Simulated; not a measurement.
# N2Sm4S3, PBE +U: a self-consistent calculation at fixed positions

Program: an electronic-structure code (development build), plane waves with its own PAW datasets. The cell matches entry 1540305 of the Crystallography Open Database, at 1.035 times its volume per atom.

## Input

Lengths are in Å, energies in eV and positions fractional. Keys for the starting density, mixing and convergence are left out.

```yaml
crystal:
  lattice:
    - [6.66556217, 1.98023897, 0.0]
    - [6.66556217, -1.98023897, 0.0]
    - [6.82847408, 0.0, -7.89135118]
  atoms:
    - { symbol: "N", position: [0.2874, 0.2874, 0.3599], spin: 0.0 }
    - { symbol: "N", position: [0.7126, 0.7126, 0.6401], spin: 0.0 }
    - { symbol: Sm, position: [0.2943, 0.2943, 0.14172], spin: 5.0 }
    - { symbol: Sm, position: [0.7057, 0.7057, 0.85828], spin: -5.0 }
    - { symbol: S, position: [0.389, 0.389, 0.7807], spin: 0.0 }
    - { symbol: S, position: [0.611, 0.611, 0.2193], spin: 0.0 }
    - { symbol: S, position: [0.0, 0.0, 0.0], spin: 0.0 }
    - { symbol: Sm, position: [0.10692, 0.10692, 0.6468], spin: 5.0 }
    - { symbol: Sm, position: [0.89308, 0.89308, 0.3532], spin: -5.0 }
kpoints:
  mp_grid: { grid: [5, 5, 3], shift: [0.5, 0.5, 0.5] }
magnetization:
  spin_polarized: true
scf:
  occupations: { method: cold, width: 0.1459 }
hamiltonian:
  pseudopotentials: { kind: paw }
  xc: pbe
  hubbard: { projectors: atomic, sites: [{ species: Sm, l: f, u_eff: 5.91 }] }
basis:
  ecutwfc: 420
```

## Result

- Free energy: -36462.8362 eV per cell, -4051.4262 eV per atom (its zero depends on the PAW datasets)
- Energy extrapolated to zero smearing: -36462.8362 eV per cell
- Valence electrons: 92
- k-points at the start of the run: 38 (the crystal's symmetry wasn't imposed)
- Spin: collinear
- Total spin moment of the cell: about 0.0 μB

Electrons near each atom are the smooth valence density's integral over a sphere (radii in Å: N 1.02, Sm 1.40, S 1.32). The spheres may overlap, only waves up to 11 Å⁻¹ are summed, and the values aren't ionic charges. The spin moments are the program's own, from other spheres that don't overlap.

| Atom | Electrons | Spin moment, μB |
|---|---|---|
| N 1 | 4.86 | -0.03 |
| N 2 | 4.86 | 0.03 |
| Sm 3 | 13.64 | 4.88 |
| Sm 4 | 13.64 | -4.88 |
| S 5 | 5.37 | 0.00 |
| S 6 | 5.37 | 0.00 |
| S 7 | 5.43 | 0.00 |
| Sm 8 | 13.65 | 4.89 |
| Sm 9 | 13.65 | -4.89 |

Long-wave Fourier components of the smooth valence density, as its integral over the cell times exp(-iG·r), in electrons:

| h k l | d, Å | Re | Im |
|---|---|---|---|
| 0 0 1 | 7.891 | 1.97 | 0.00 |
| 1 1 1 | 6.664 | 18.4 | 0.00 |
| 1 1 2 | 5.144 | -10.5 | 0.00 |
| 1 1 0 | 5.040 | -17.3 | 0.00 |
| 0 0 2 | 3.946 | -15.2 | 0.00 |
| 0 1 1 | 3.696 | -16.1 | 0.00 |
| 1 0 1 | 3.696 | -16.1 | 0.00 |
| 0 1 0 | 3.686 | 6.43 | 0.01 |
| 1 0 0 | 3.686 | 6.43 | -0.01 |
| 1 1 3 | 3.426 | 33.7 | 0.00 |
| 1 1 -1 | 3.365 | -23.9 | 0.00 |
| 2 2 2 | 3.332 | -8.47 | 0.00 |
| 2 2 3 | 3.093 | -17.8 | 0.00 |
| 0 1 2 | 3.087 | -14.5 | 0.01 |

This state isn't known to be the ground state. An open f shell has many self-consistent states, and a run often ends in a higher one.
